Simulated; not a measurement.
# O3VSm, a composed functional: a self-consistent calculation at fixed positions

Program: an electronic-structure code (development build), plane waves with its own PAW datasets. The cell matches entry 4124860 of the Crystallography Open Database, at 0.984 times its volume per atom.

## Input

Lengths are in Å, energies in eV and positions fractional. Keys for the starting density, mixing and convergence are left out.

```yaml
crystal:
  lattice:
    - [3.86963965, 0.0, 0.0]
    - [0.0, 3.86963965, 0.0]
    - [0.0, 0.0, 3.86963965]
  atoms:
    - { symbol: O, position: [0.5, 0.5, 0.0] }
    - { symbol: O, position: [0.0, 0.5, 0.5] }
    - { symbol: O, position: [0.5, 0.0, 0.5] }
    - { symbol: V, position: [0.5, 0.5, 0.5] }
    - { symbol: Sm, position: [0.0, 0.0, 0.0] }
kpoints:
  mp_grid: { grid: [5, 5, 5], shift: [0.0, 0.0, 0.0] }
magnetization:
  spin_polarized: false
scf:
  occupations: { method: cold, width: 0.0845 }
  lower_state_search: "off"
hamiltonian:
  pseudopotentials: { kind: paw }
  xc:
    exchange: { pbe: { weight: 1.0, kappa: 0.774, mu: 0.1693 } }
    correlation: pbesol
basis:
  ecutwfc: 420
```

## Result

- Free energy: -12794.6586 eV per cell, -2558.9317 eV per atom (its zero depends on the PAW datasets)
- Energy extrapolated to zero smearing: -12794.6554 eV per cell
- Valence electrons: 47
- k-points at the start of the run: 10
- Spin: not polarised

Electrons near each atom are the smooth valence density's integral over a sphere (radii in Å: O 0.95, V 1.40, Sm 1.40). The spheres may overlap, only waves up to 11 Å⁻¹ are summed, and the values aren't ionic charges.

| Atom | Electrons |
|---|---|
| O 1 | 5.71 |
| O 2 | 5.71 |
| O 3 | 5.71 |
| V 4 | 13.47 |
| Sm 5 | 13.62 |

Long-wave Fourier components of the smooth valence density, as the integral over the cell of the density times exp(-iG·r), in electrons:

| h k l | d, Å | Re | Im |
|---|---|---|---|
| 0 0 1 | 3.870 | -4.02 | 0.00 |
| 0 1 0 | 3.870 | -4.02 | 0.00 |
| 1 0 0 | 3.870 | -4.02 | 0.00 |
| 0 1 1 | 2.736 | 11.4 | 0.00 |
| 0 1 -1 | 2.736 | 11.4 | 0.00 |
| 1 0 1 | 2.736 | 11.4 | 0.00 |
| 1 0 -1 | 2.736 | 11.4 | 0.00 |
| 1 1 0 | 2.736 | 11.4 | 0.00 |
| 1 -1 0 | 2.736 | 11.4 | 0.00 |
| 1 1 1 | 2.234 | 10.2 | 0.00 |
| 1 1 -1 | 2.234 | 10.2 | 0.00 |
| 1 -1 1 | 2.234 | 10.2 | 0.00 |
| 1 -1 -1 | 2.234 | 10.2 | 0.00 |
| 0 0 2 | 1.935 | 18.9 | 0.00 |

This state isn't known to be the ground state. Spin polarisation was switched off, and a magnetic state may lie much lower.
